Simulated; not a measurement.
# Rb2Ag2Br2O2, PBE0: a self-consistent calculation at fixed positions

Program: an electronic-structure code (development build), plane waves with its own PAW datasets. The cell is a known structure type with other elements put in, at an estimated volume. It was generated, and needn't be a real material.

## Input

Lengths are in Å, energies in eV and positions fractional. Keys for the starting density, mixing and convergence are left out.

```yaml
crystal:
  lattice:
    - [4.175542, 0.0, 0.0]
    - [0.0, 4.175542, 0.0]
    - [0.0, 0.0, 11.610966]
  atoms:
    - { symbol: Rb, position: [0.25, 0.25, 0.8912] }
    - { symbol: Rb, position: [0.75, 0.75, 0.1088] }
    - { symbol: Ag, position: [0.25, 0.25, 0.3447] }
    - { symbol: Ag, position: [0.75, 0.75, 0.6553] }
    - { symbol: Br, position: [0.25, 0.25, 0.596] }
    - { symbol: Br, position: [0.75, 0.75, 0.404] }
    - { symbol: O, position: [0.75, 0.25, 0.0] }
    - { symbol: O, position: [0.25, 0.75, 0.0] }
kpoints:
  mp_grid: { grid: [3, 3, 1], shift: [0, 0, 0] }
magnetization:
  spin_polarized: false
scf:
  occupations: { method: fermi_dirac }
hamiltonian:
  pseudopotentials: { kind: paw }
  xc: pbe0
basis:
  ecutwfc: 420
```

## Result

The hybrid ran on the mesh above. Its free energy and density were then corrected to a 4×4×2 mesh, by adding the change that a PBE run showed between the two meshes.

- Free energy: -28424.0821 eV per cell, -3553.0103 eV per atom (its zero depends on the PAW datasets)
- Valence electrons: 82
- k-points at the start of the run: 3
- Spin: not polarised

Electrons near each atom are the smooth valence density's integral over a sphere (radii in Å: Rb 1.40, Ag 1.40, Br 1.40, O 0.95). The spheres may overlap, only waves up to 11 Å⁻¹ are summed, and the values aren't ionic charges.

| Atom | Electrons |
|---|---|
| Rb 1 | 7.64 |
| Rb 2 | 7.64 |
| Ag 3 | 17.76 |
| Ag 4 | 17.76 |
| Br 5 | 6.06 |
| Br 6 | 6.06 |
| O 7 | 5.42 |
| O 8 | 5.42 |

Long-wave Fourier components of the smooth valence density, as its integral over the cell times exp(-iG·r), in electrons:

| h k l | d, Å | Re | Im |
|---|---|---|---|
| 0 0 1 | 11.611 | -6.44 | 0.00 |
| 0 0 2 | 5.806 | 6.01 | 0.00 |
| 0 1 1 | 3.929 | -12.4 | 0.00 |
| 0 1 -1 | 3.929 | 12.4 | 0.00 |
| 1 0 1 | 3.929 | -12.4 | 0.00 |
| 1 0 -1 | 3.929 | 12.4 | 0.00 |
| 0 0 3 | 3.870 | 35.7 | 0.00 |
| 0 1 2 | 3.390 | 28.4 | 0.00 |
| 0 1 -2 | 3.390 | -28.4 | 0.00 |
| 1 0 2 | 3.390 | 28.4 | 0.00 |
| 1 0 -2 | 3.390 | -28.4 | 0.00 |
| 1 1 0 | 2.953 | -30.0 | 0.00 |
| 1 -1 0 | 2.953 | 30.0 | 0.00 |
| 0 0 4 | 2.903 | -20.9 | 0.00 |

This state isn't known to be the ground state.
